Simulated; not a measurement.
# Mn2As2, PBE +U: a self-consistent calculation at fixed positions

Program: an electronic-structure code (development build), plane waves with its own PAW datasets. The cell is a known structure type with other elements put in, at an estimated volume. It was generated, and needn't be a real material.

## Input

Lengths are in Å, energies in eV and positions fractional. Keys for the starting density, mixing and convergence are left out.

```yaml
crystal:
  lattice:
    - [5.24644425, 2.62322213, 2.62322213]
    - [2.62322213, 5.24644425, 2.62322213]
    - [2.62322213, 2.62322213, 5.24644425]
  atoms:
    - { symbol: Mn, position: [0.0, 0.0, 0.0], spin: 4.0 }
    - { symbol: Mn, position: [0.5, 0.5, 0.5], spin: 4.0 }
    - { symbol: As, position: [0.25, 0.25, 0.25] }
    - { symbol: As, position: [0.75, 0.75, 0.75] }
kpoints:
  mp_grid: { grid: [6, 6, 6], shift: [0.0, 0.0, 0.0] }
magnetization:
  spin_polarized: true
scf:
  occupations: { method: fermi_dirac }
hamiltonian:
  pseudopotentials: { kind: paw }
  xc: pbe
  hubbard:
    projectors: all-electron-ortho-atomic
    sites: [{ species: Mn, l: d, u_eff: 2.72 }]
basis:
  ecutwfc: 420
```

## Result

- Free energy: -17508.1369 eV per cell, -4377.0342 eV per atom (its zero depends on the PAW datasets)
- Energy extrapolated to zero smearing: -17508.1206 eV per cell
- Valence electrons: 60
- k-points at the start of the run: 32
- Spin: collinear
- Total spin moment of the cell: about 8.1 μB

Electrons near each atom are the smooth valence density's integral over a sphere (radii in Å: Mn 1.40, As 1.40). The spheres may overlap, only waves up to 11 Å⁻¹ are summed, and the values aren't ionic charges. The spin moments are the program's own, from other spheres that don't overlap.

| Atom | Electrons | Spin moment, μB |
|---|---|---|
| Mn 1 | 14.14 | 4.08 |
| Mn 2 | 14.14 | 4.08 |
| As 3 | 14.23 | -0.22 |
| As 4 | 14.23 | -0.22 |

Long-wave Fourier components of the smooth valence density, as its integral over the cell times exp(-iG·r), in electrons:

| h k l | d, Å | Re | Im |
|---|---|---|---|
| 2 2 2 | 3.029 | 0.47 | 0.00 |
| 0 1 1 | 3.029 | 0.45 | 0.00 |
| 1 0 1 | 3.029 | 0.45 | 0.00 |
| 1 1 0 | 3.029 | 0.45 | 0.00 |
| 1 1 2 | 2.623 | 37.1 | 0.00 |
| 1 2 1 | 2.623 | 37.1 | 0.00 |
| 2 1 1 | 2.623 | 37.1 | 0.00 |
| 2 3 3 | 1.855 | 27.1 | 0.00 |
| 3 2 3 | 1.855 | 27.1 | 0.00 |
| 3 3 2 | 1.855 | 27.1 | 0.00 |
| 0 1 -1 | 1.855 | 27.1 | 0.00 |
| 1 0 -1 | 1.855 | 27.1 | 0.00 |
| 1 -1 0 | 1.855 | 27.1 | 0.00 |
| 3 3 4 | 1.582 | 0.56 | 0.00 |

This state isn't known to be the ground state.
